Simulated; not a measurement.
# Ce2H4, PBE: a self-consistent calculation at fixed positions

Program: an electronic-structure code (development build), plane waves with its own PAW datasets. The cell is strained, with displaced atoms. It was generated, and needn't be a real material.

## Input

Lengths are in Å, energies in eV and positions fractional. Keys for the starting density, mixing and convergence are left out.

```yaml
crystal:
  lattice:
    - [-2.771119, 5.592309, 2.836987]
    - [2.83178, 0.02423, 2.849188]
    - [2.839135, 2.821726, 0.016874]
  atoms:
    - { symbol: Ce, position: [0.018325, 0.987337, 0.030846] }
    - { symbol: Ce, position: [0.503871, 0.58446, 0.985478] }
    - { symbol: H, position: [0.124472, 0.288775, 0.32271] }
    - { symbol: H, position: [0.643739, 0.868393, 0.243996] }
    - { symbol: H, position: [0.376899, 0.075715, 0.758611] }
    - { symbol: H, position: [0.902066, 0.611466, 0.747177] }
kpoints:
  mp_grid: { grid: [3, 5, 6], shift: [0.5, 0.5, 0.5] }
magnetization:
  spin_polarized: false
scf:
  occupations: { method: gaussian, width: 0.1185 }
  lower_state_search: "off"
hamiltonian:
  pseudopotentials: { kind: paw }
  xc: pbe
basis:
  ecutwfc: 420
```

## Result

- Free energy: -13216.9430 eV per cell, -2202.8238 eV per atom (its zero depends on the PAW datasets)
- Energy extrapolated to zero smearing: -13216.8798 eV per cell
- Valence electrons: 28
- k-points at the start of the run: 45
- Spin: not polarised

Electrons near each atom are the smooth valence density's integral over a sphere (radii in Å: Ce 1.40, H 0.66). The spheres may overlap, only waves up to 11 Å⁻¹ are summed, and the values aren't ionic charges.

| Atom | Electrons |
|---|---|
| Ce 1 | 9.25 |
| Ce 2 | 9.27 |
| H 3 | 0.66 |
| H 4 | 0.66 |
| H 5 | 0.70 |
| H 6 | 0.65 |

Long-wave Fourier components of the smooth valence density, as its integral over the cell times exp(-iG·r), in electrons:

| h k l | d, Å | Re | Im |
|---|---|---|---|
| 1 0 0 | 6.474 | 0.14 | -0.91 |
| 0 1 1 | 3.422 | 0.39 | 1.81 |
| 0 1 0 | 3.416 | 1.23 | 3.22 |
| 1 0 1 | 3.392 | -0.35 | -1.73 |
| 1 1 1 | 3.284 | 9.80 | -3.46 |
| 0 0 1 | 3.258 | 9.84 | -0.43 |
| 1 -1 0 | 3.246 | 9.52 | 1.40 |
| 2 0 0 | 3.237 | 10.1 | -1.43 |
| 1 1 0 | 2.838 | 4.99 | -2.89 |
| 1 -1 -1 | 2.820 | 5.11 | 2.29 |
| 2 0 1 | 2.803 | 5.06 | -0.77 |
| 2 1 1 | 2.601 | -0.17 | 0.34 |
| 1 0 -1 | 2.589 | -0.48 | 0.79 |
| 2 -1 0 | 2.567 | 0.22 | -2.72 |

This state isn't known to be the ground state.
